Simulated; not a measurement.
# Al2LuGe2, LDA with spin-orbit coupling: a self-consistent calculation at fixed positions

Program: an electronic-structure code (development build), plane waves with its own PAW datasets. The cell is strained, with displaced atoms. It was generated, and needn't be a real material.

## Input

Lengths are in Å, energies in eV and positions fractional. Keys for the starting density, mixing and convergence are left out.

```yaml
crystal:
  lattice:
    - [4.103389, 0.00017, 0.000454]
    - [-2.051547, 3.553893, 0.000179]
    - [0.000721, 0.000745, 6.525457]
  atoms:
    - { symbol: Al, position: [0.314792, 0.694336, 0.612879] }
    - { symbol: Al, position: [0.684163, 0.318618, 0.362859] }
    - { symbol: Lu, position: [0.956449, 0.982844, 0.005738] }
    - { symbol: Ge, position: [0.288496, 0.672107, 0.237462] }
    - { symbol: Ge, position: [0.679512, 0.32928, 0.748801] }
kpoints:
  mp_grid: { grid: [5, 5, 3], shift: [0.0, 0.0, 0.0] }
magnetization:
  noncollinear: true
  spin_orbit: true
scf:
  occupations: { method: fermi_dirac }
hamiltonian:
  pseudopotentials: { kind: paw_fr }
  xc: lda
basis:
  ecutwfc: 420
```

## Result

- Free energy: -23968.2370 eV per cell, -4793.6474 eV per atom (its zero depends on the PAW datasets)
- Energy extrapolated to zero smearing: -23968.2092 eV per cell
- Valence electrons: 59
- k-points at the start of the run: 38
- Spin: spinor wavefunctions, with every site's spin moment under 0.01 μB

Electrons near each atom are the smooth valence density's integral over a sphere (radii in Å: Al 1.40, Lu 1.40, Ge 1.40). The spheres may overlap, only waves up to 11 Å⁻¹ are summed, and the values aren't ionic charges.

| Atom | Electrons |
|---|---|
| Al 1 | 2.28 |
| Al 2 | 2.34 |
| Lu 3 | 22.95 |
| Ge 4 | 13.46 |
| Ge 5 | 13.35 |

Long-wave Fourier components of the smooth valence density, as its integral over the cell times exp(-iG·r), in electrons:

| h k l | d, Å | Re | Im |
|---|---|---|---|
| 0 0 1 | 6.526 | 20.6 | -1.01 |
| 0 1 0 | 3.554 | 7.90 | 2.10 |
| 1 0 0 | 3.554 | 10.3 | 4.38 |
| 1 -1 0 | 3.554 | 3.05 | 1.56 |
| 0 0 2 | 3.263 | -2.40 | -3.07 |
| 1 0 1 | 3.121 | -0.69 | 1.50 |
| 0 1 1 | 3.121 | 34.3 | 1.92 |
| 1 -1 1 | 3.121 | 31.6 | 4.39 |
| 0 1 -1 | 3.121 | 0.57 | 3.25 |
| 1 -1 -1 | 3.121 | 3.18 | 2.54 |
| 1 0 -1 | 3.121 | 34.8 | 6.48 |
| 1 0 2 | 2.404 | 18.8 | 3.77 |
| 0 1 2 | 2.404 | 23.8 | 1.25 |
| 1 -1 2 | 2.404 | 26.6 | 3.67 |

This state isn't known to be the ground state.
